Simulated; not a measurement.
# Ni3Se2Pb2, a composed functional: a self-consistent calculation at fixed positions

Program: an electronic-structure code (development build), plane waves with its own PAW datasets. The cell is strained, with displaced atoms. It was generated, and needn't be a real material.

## Input

Lengths are in Å, energies in eV and positions fractional. Keys for the starting density, mixing and convergence are left out.

```yaml
crystal:
  lattice:
    - [2.795256, 4.814803, 0.001938]
    - [-2.767643, 4.798861, -0.023071]
    - [0.011999, -3.214899, 4.650981]
  atoms:
    - { symbol: Ni, position: [0.043971, 0.015122, 0.52927] }
    - { symbol: Ni, position: [0.497648, 0.953828, 0.490337] }
    - { symbol: Ni, position: [0.972683, 0.485452, 0.467225] }
    - { symbol: Se, position: [0.341761, 0.254882, 0.839678] }
    - { symbol: Se, position: [0.662702, 0.783676, 0.197189] }
    - { symbol: Pb, position: [0.497023, 0.48318, 0.536819] }
    - { symbol: Pb, position: [0.977013, 0.986879, 0.9547] }
kpoints:
  mp_grid: { grid: [4, 4, 4], shift: [0.5, 0.5, 0.0] }
magnetization:
  spin_polarized: false
scf:
  occupations: { method: fermi_dirac }
  lower_state_search: "off"
hamiltonian:
  pseudopotentials: { kind: paw }
  xc: { exchange: { rpbe: 0.5, rpw86: 0.5 }, correlation: lda }
basis:
  ecutwfc: 420
```

## Result

- Free energy: -52816.7731 eV per cell, -7545.2533 eV per atom (its zero depends on the PAW datasets)
- Energy extrapolated to zero smearing: -52816.7224 eV per cell
- Valence electrons: 114
- k-points at the start of the run: 32
- Spin: not polarised

Electrons near each atom are the smooth valence density's integral over a sphere (radii in Å: Ni 1.38, Se 1.40, Pb 1.40). The spheres may overlap, only waves up to 11 Å⁻¹ are summed, and the values aren't ionic charges.

| Atom | Electrons |
|---|---|
| Ni 1 | 17.96 |
| Ni 2 | 18.88 |
| Ni 3 | 17.80 |
| Se 4 | 15.57 |
| Se 5 | 15.89 |
| Pb 6 | 12.09 |
| Pb 7 | 12.09 |

Long-wave Fourier components of the smooth valence density, as its integral over the cell times exp(-iG·r), in electrons:

| h k l | d, Å | Re | Im |
|---|---|---|---|
| 0 0 1 | 4.644 | -35.7 | 2.65 |
| 1 0 0 | 4.569 | 0.70 | -0.36 |
| 1 1 -1 | 4.550 | 16.9 | 3.49 |
| 0 1 0 | 4.527 | 17.5 | 1.06 |
| 0 1 -1 | 3.973 | -18.4 | -5.23 |
| 1 0 -1 | 3.957 | -21.6 | -0.33 |
| 1 1 0 | 3.948 | -18.7 | -7.76 |
| 1 0 1 | 2.832 | 13.4 | 2.00 |
| 1 1 -2 | 2.826 | 18.6 | 2.94 |
| 0 1 1 | 2.806 | 19.9 | -0.02 |
| 2 1 -1 | 2.784 | 18.8 | 8.05 |
| 1 -1 0 | 2.781 | 17.2 | 1.75 |
| 1 2 -1 | 2.770 | 19.2 | 8.76 |
| 0 1 -2 | 2.421 | -3.22 | 1.61 |

This state isn't known to be the ground state.
